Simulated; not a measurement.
# LuN, a composed functional: a self-consistent calculation at fixed positions

Program: an electronic-structure code (development build), plane waves with its own PAW datasets. The cell matches entry 9008670 of the Crystallography Open Database, at 0.999 times its volume per atom.

## Input

Lengths are in Å, energies in eV and positions fractional. Keys for the starting density, mixing and convergence are left out.

```yaml
crystal:
  lattice:
    - [0.0, 2.381979, 2.381979]
    - [2.381979, 0.0, 2.381979]
    - [2.381979, 2.381979, 0.0]
  atoms:
    - { symbol: Lu, position: [0.0, 0.0, 0.0] }
    - { symbol: "N", position: [0.5, 0.5, 0.5] }
kpoints:
  mp_grid: { grid: [6, 6, 6], shift: [0.0, 0.0, 0.0] }
magnetization:
  spin_polarized: false
scf:
  occupations: { method: fermi_dirac }
  lower_state_search: "off"
hamiltonian:
  pseudopotentials: { kind: paw }
  xc: { exchange: pbe, correlation: none }
basis:
  ecutwfc: 420
```

## Result

- Free energy: -14997.5272 eV per cell, -7498.7636 eV per atom (its zero depends on the PAW datasets)
- Energy extrapolated to zero smearing: -14997.5251 eV per cell
- Valence electrons: 30
- k-points at the start of the run: 16
- Spin: not polarised

Electrons near each atom are the smooth valence density's integral over a sphere (radii in Å: Lu 1.40, N 1.02). The spheres may overlap, only waves up to 11 Å⁻¹ are summed, and the values aren't ionic charges.

| Atom | Electrons |
|---|---|
| Lu 1 | 23.12 |
| N 2 | 4.93 |

Long-wave Fourier components of the smooth valence density, as its integral over the cell times exp(-iG·r), in electrons:

| h k l | d, Å | Re | Im |
|---|---|---|---|
| 0 0 1 | 2.751 | 13.1 | 0.00 |
| 0 1 0 | 2.751 | 13.1 | 0.00 |
| 1 0 0 | 2.751 | 13.1 | 0.00 |
| 1 1 1 | 2.751 | 13.1 | 0.00 |
| 0 1 1 | 2.382 | 17.5 | 0.00 |
| 1 0 1 | 2.382 | 17.5 | 0.00 |
| 1 1 0 | 2.382 | 17.5 | 0.00 |
| 1 2 1 | 1.684 | 11.6 | 0.00 |
| 2 1 1 | 1.684 | 11.6 | 0.00 |
| 0 1 -1 | 1.684 | 11.6 | 0.00 |
| 1 0 -1 | 1.684 | 11.6 | 0.00 |
| 1 1 2 | 1.684 | 11.6 | 0.00 |
| 1 -1 0 | 1.684 | 11.6 | 0.00 |
| 0 1 2 | 1.436 | 7.07 | 0.00 |

This state isn't known to be the ground state.
